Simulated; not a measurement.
# Zr4Re8, PBE: a self-consistent calculation at fixed positions

Program: an electronic-structure code (development build), plane waves with its own PAW datasets. The cell is a slab in vacuum. It was generated, and needn't be a real material.

## Input

Lengths are in Å, energies in eV and positions fractional. Keys for the starting density, mixing and convergence are left out.

```yaml
crystal:
  lattice:
    - [8.579465, 0.0, 0.0]
    - [-0.113787, -5.555526, 0.0]
    - [0.0, 0.0, 20.42298661]
  atoms:
    - { symbol: Zr, position: [0.066999, 0.776419, 0.4161977] }
    - { symbol: Zr, position: [0.558316, 0.788629, 0.57740237] }
    - { symbol: Zr, position: [0.447352, 0.731845, 0.42789767] }
    - { symbol: Zr, position: [0.939985, 0.79509, 0.58122364] }
    - { symbol: Re, position: [0.292013, 0.028648, 0.53572743] }
    - { symbol: Re, position: [0.725743, 0.247284, 0.5838023] }
    - { symbol: Re, position: [0.275824, 0.501545, 0.53496343] }
    - { symbol: Re, position: [0.78031, 0.539702, 0.46822033] }
    - { symbol: Re, position: [0.242451, 0.258323, 0.41744216] }
    - { symbol: Re, position: [0.770799, 0.988013, 0.46496553] }
    - { symbol: Re, position: [0.026277, 0.315486, 0.50180968] }
    - { symbol: Re, position: [0.528744, 0.27859, 0.50402691] }
kpoints:
  mp_grid: { grid: [2, 3, 1], shift: [0.0, 0.0, 0.0] }
magnetization:
  spin_polarized: false
scf:
  occupations: { method: gaussian, width: 0.0676 }
  lower_state_search: "off"
hamiltonian:
  pseudopotentials: { kind: paw }
  xc: pbe
efield:
  axis: 3
  dipole_correction: true
basis:
  ecutwfc: 420
```

## Result

- Free energy: -103664.3207 eV per cell, -8638.6934 eV per atom (its zero depends on the PAW datasets)
- Energy extrapolated to zero smearing: -103664.2942 eV per cell
- Valence electrons: 168
- k-points at the start of the run: 4
- Spin: not polarised

Electrons near each atom are the smooth valence density's integral over a sphere (radii in Å: Zr 1.40, Re 1.40). The spheres may overlap, only waves up to 11 Å⁻¹ are summed, and the values aren't ionic charges.

| Atom | Electrons |
|---|---|
| Zr 1 | 9.81 |
| Zr 2 | 9.95 |
| Zr 3 | 9.85 |
| Zr 4 | 9.77 |
| Re 5 | 13.60 |
| Re 6 | 13.58 |
| Re 7 | 13.71 |
| Re 8 | 13.65 |
| Re 9 | 13.45 |
| Re 10 | 13.53 |
| Re 11 | 13.68 |
| Re 12 | 13.90 |

Long-wave Fourier components of the smooth valence density, as its integral over the cell times exp(-iG·r), in electrons:

| h k l | d, Å | Re | Im |
|---|---|---|---|
| 0 0 1 | 20.423 | -154 | 1.18 |
| 0 0 2 | 10.211 | 119 | -2.03 |
| 1 0 0 | 8.578 | -3.30 | 0.29 |
| 1 0 1 | 7.909 | -5.97 | -4.37 |
| 1 0 -1 | 7.909 | 12.7 | 3.75 |
| 0 0 3 | 6.808 | -72.6 | 2.39 |
| 1 0 2 | 6.568 | 9.75 | 7.41 |
| 1 0 -2 | 6.568 | -16.7 | -6.66 |
| 0 1 0 | 5.556 | -2.11 | -9.89 |
| 0 1 1 | 5.361 | 4.64 | 12.8 |
| 0 1 -1 | 5.361 | 0.89 | 8.76 |
| 1 0 3 | 5.332 | -5.64 | -8.86 |
| 1 0 -3 | 5.332 | 12.2 | 7.85 |
| 0 0 4 | 5.106 | 29.5 | -2.29 |

This state isn't known to be the ground state.
